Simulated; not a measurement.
# Zr4Te4, a composed functional: a self-consistent calculation at fixed positions

Program: an electronic-structure code (development build), plane waves with its own PAW datasets. The cell is disordered. It was generated, and needn't be a real material.

## Input

Lengths are in Å, energies in eV and positions fractional. Keys for the starting density, mixing and convergence are left out.

```yaml
crystal:
  lattice:
    - [6.510033, -0.009953, 0.525777]
    - [-0.176834, 5.244109, -0.479384]
    - [-0.397294, -0.018189, 5.919927]
  atoms:
    - { symbol: Zr, position: [0.55385, 0.546258, 0.765002] }
    - { symbol: Zr, position: [0.106926, 0.607669, 0.576963] }
    - { symbol: Zr, position: [0.15982, 0.317341, 0.014565] }
    - { symbol: Zr, position: [0.847426, 0.09152, 0.633974] }
    - { symbol: Te, position: [0.780115, 0.405768, 0.264368] }
    - { symbol: Te, position: [0.448381, 0.681882, 0.261265] }
    - { symbol: Te, position: [0.547318, 0.06326, 0.000461] }
    - { symbol: Te, position: [0.301288, 0.125452, 0.445302] }
kpoints:
  mp_grid: { grid: [3, 4, 3], shift: [0.5, 0.5, 0.5] }
magnetization:
  spin_polarized: false
scf:
  occupations: { method: fermi_dirac }
  lower_state_search: "off"
hamiltonian:
  pseudopotentials: { kind: paw }
  xc: { exchange: { rpbe: 0.42, b88: 0.58 }, correlation: pbe }
basis:
  ecutwfc: 420
```

## Result

- Free energy: -44761.4427 eV per cell, -5595.1803 eV per atom (its zero depends on the PAW datasets)
- Energy extrapolated to zero smearing: -44761.3044 eV per cell
- Valence electrons: 112
- k-points at the start of the run: 18
- Spin: not polarised

Electrons near each atom are the smooth valence density's integral over a sphere (radii in Å: Zr 1.40, Te 1.40). The spheres may overlap, only waves up to 11 Å⁻¹ are summed, and the values aren't ionic charges.

| Atom | Electrons |
|---|---|
| Zr 1 | 10.00 |
| Zr 2 | 10.06 |
| Zr 3 | 10.03 |
| Zr 4 | 10.04 |
| Te 5 | 14.35 |
| Te 6 | 14.43 |
| Te 7 | 14.42 |
| Te 8 | 14.27 |

Long-wave Fourier components of the smooth valence density, as the integral over the cell of the density times exp(-iG·r), in electrons:

| h k l | d, Å | Re | Im |
|---|---|---|---|
| 1 0 0 | 6.525 | -18.8 | -3.12 |
| 0 0 1 | 5.908 | -5.87 | -11.0 |
| 0 1 0 | 5.242 | -7.13 | -14.8 |
| 1 0 1 | 4.401 | -14.6 | 15.8 |
| 1 0 -1 | 4.359 | -10.7 | -1.98 |
| 1 -1 0 | 4.172 | -8.92 | 5.97 |
| 0 1 -1 | 4.112 | 2.05 | -11.8 |
| 1 1 0 | 4.007 | -2.74 | -11.8 |
| 0 1 1 | 3.755 | 0.81 | 1.27 |
| 1 -1 1 | 3.542 | -8.55 | 17.3 |
| 1 1 -1 | 3.419 | 10.7 | 1.55 |
| 1 -1 -1 | 3.288 | 0.34 | 0.71 |
| 2 0 0 | 3.263 | 0.47 | 0.30 |
| 1 1 1 | 3.222 | -27.3 | 5.55 |

This state isn't known to be the ground state.
